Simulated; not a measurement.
# Pb2Te4Re, r2SCAN: a self-consistent calculation at fixed positions

Program: an electronic-structure code (development build), plane waves with its own PAW datasets. The cell is a known structure type with other elements put in, at an estimated volume. It was generated, and needn't be a real material.

## Input

Lengths are in Å, energies in eV and positions fractional. Keys for the starting density, mixing and convergence are left out.

```yaml
crystal:
  lattice:
    - [0.0, 6.31768591, 0.0]
    - [6.31768591, 0.0, 0.0]
    - [3.15884245, 3.15884245, -6.37134997]
  atoms:
    - { symbol: Pb, position: [0.75, 0.25, 0.5] }
    - { symbol: Te, position: [0.375, 0.375, 0.75] }
    - { symbol: Te, position: [0.625, 0.125, 0.25] }
    - { symbol: Te, position: [0.875, 0.875, 0.75] }
    - { symbol: Te, position: [0.125, 0.625, 0.25] }
    - { symbol: Re, position: [0.0, 0.0, 0.0] }
    - { symbol: Pb, position: [0.5, 0.5, 0.0] }
kpoints:
  mp_grid: { grid: [3, 3, 3], shift: [0.0, 0.0, 0.0] }
magnetization:
  spin_polarized: false
scf:
  occupations: { method: fermi_dirac, width: 0.0742 }
  lower_state_search: "off"
hamiltonian:
  pseudopotentials: { kind: paw }
  xc: r2scan
basis:
  ecutwfc: 500
```

## Result

- Free energy: -62697.6897 eV per cell, -8956.8128 eV per atom (its zero depends on the PAW datasets)
- Energy extrapolated to zero smearing: -62697.6236 eV per cell
- Valence electrons: 107
- k-points at the start of the run: 6
- Spin: not polarised

Electrons near each atom are the smooth valence density's integral over a sphere (radii in Å: Pb 1.40, Te 1.40, Re 1.40). The spheres may overlap, only waves up to 11 Å⁻¹ are summed, and the values aren't ionic charges.

| Atom | Electrons |
|---|---|
| Pb 1 | 12.22 |
| Te 2 | 14.19 |
| Te 3 | 14.19 |
| Te 4 | 14.19 |
| Te 5 | 14.19 |
| Re 6 | 13.34 |
| Pb 7 | 12.22 |

Long-wave Fourier components of the smooth valence density, as its integral over the cell times exp(-iG·r), in electrons:

| h k l | d, Å | Re | Im |
|---|---|---|---|
| 0 0 1 | 6.371 | 13.0 | 0.00 |
| 0 1 0 | 5.660 | 1.17 | -11.3 |
| 0 1 1 | 5.660 | 1.17 | 11.3 |
| 1 0 0 | 5.660 | 1.17 | 11.3 |
| 1 0 1 | 5.660 | 1.17 | -11.3 |
| 1 1 1 | 4.467 | 11.1 | 0.00 |
| 1 -1 0 | 4.467 | 11.1 | 0.00 |
| 1 1 0 | 3.658 | 27.7 | 43.7 |
| 1 1 2 | 3.658 | 27.7 | -43.7 |
| 1 -1 1 | 3.658 | 27.7 | 43.7 |
| 1 -1 -1 | 3.658 | 27.7 | -43.7 |
| 0 1 2 | 3.525 | 0.86 | -8.53 |
| 0 1 -1 | 3.525 | 0.86 | 8.53 |
| 1 0 2 | 3.525 | 0.86 | 8.53 |

This state isn't known to be the ground state.
